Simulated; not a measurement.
# Si2YbAu2, PBE: a self-consistent calculation at fixed positions

Program: an electronic-structure code (development build), plane waves with its own PAW datasets. The cell is a slab in vacuum. It was generated, and needn't be a real material.

## Input

Lengths are in Å, energies in eV and positions fractional. Keys for the starting density, mixing and convergence are left out.

```yaml
crystal:
  lattice:
    - [4.326896, 0.0, 0.0]
    - [-2.164136, 5.337349, 0.0]
    - [0.0, 0.0, 19.78066921]
  atoms:
    - { symbol: Si, position: [0.531253, 0.086271, 0.50027522] }
    - { symbol: Si, position: [0.332444, 0.679044, 0.45535323] }
    - { symbol: Yb, position: [0.844443, 0.724426, 0.57028754] }
    - { symbol: Au, position: [0.142567, 0.300393, 0.52596165] }
    - { symbol: Au, position: [0.738155, 0.460626, 0.42971246] }
kpoints:
  mp_grid: { grid: [5, 4, 1], shift: [0.0, 0.5, 0.0] }
magnetization:
  spin_polarized: true
scf:
  occupations: { method: fermi_dirac, width: 0.0853 }
hamiltonian:
  pseudopotentials: { kind: paw }
  xc: pbe
efield:
  axis: 3
  dipole_correction: true
basis:
  ecutwfc: 420
```

## Result

- Free energy: -41364.9309 eV per cell, -8272.9862 eV per atom (its zero depends on the PAW datasets)
- Energy extrapolated to zero smearing: -41364.8845 eV per cell
- Valence electrons: 70
- k-points at the start of the run: 10
- Spin: collinear, with every site's spin moment under 0.01 μB

Electrons near each atom are the smooth valence density's integral over a sphere (radii in Å: Si 1.40, Yb 1.40, Au 1.40). The spheres may overlap, only waves up to 11 Å⁻¹ are summed, and the values aren't ionic charges.

| Atom | Electrons |
|---|---|
| Si 1 | 3.49 |
| Si 2 | 3.46 |
| Yb 3 | 21.98 |
| Au 4 | 17.99 |
| Au 5 | 17.92 |

Long-wave Fourier components of the smooth valence density, as the integral over the cell of the density times exp(-iG·r), in electrons:

| h k l | d, Å | Re | Im |
|---|---|---|---|
| 0 0 1 | 19.781 | -64.6 | 4.02 |
| 0 0 2 | 9.890 | 49.8 | -7.60 |
| 0 0 3 | 6.594 | -29.7 | 10.4 |
| 0 1 0 | 5.337 | -22.8 | 2.06 |
| 0 1 1 | 5.153 | 13.6 | 3.99 |
| 0 1 -1 | 5.153 | 27.6 | -5.35 |
| 0 0 4 | 4.945 | 9.17 | -12.1 |
| 0 1 2 | 4.697 | -2.76 | -11.1 |
| 0 1 -2 | 4.697 | -26.9 | 4.96 |
| 0 1 3 | 4.149 | -6.77 | 17.3 |
| 0 1 -3 | 4.149 | 20.8 | -1.10 |
| 1 -1 0 | 4.010 | 16.2 | -14.0 |
| 1 0 0 | 4.010 | 15.6 | 17.3 |
| 0 0 5 | 3.956 | 7.72 | 12.4 |

This state isn't known to be the ground state.
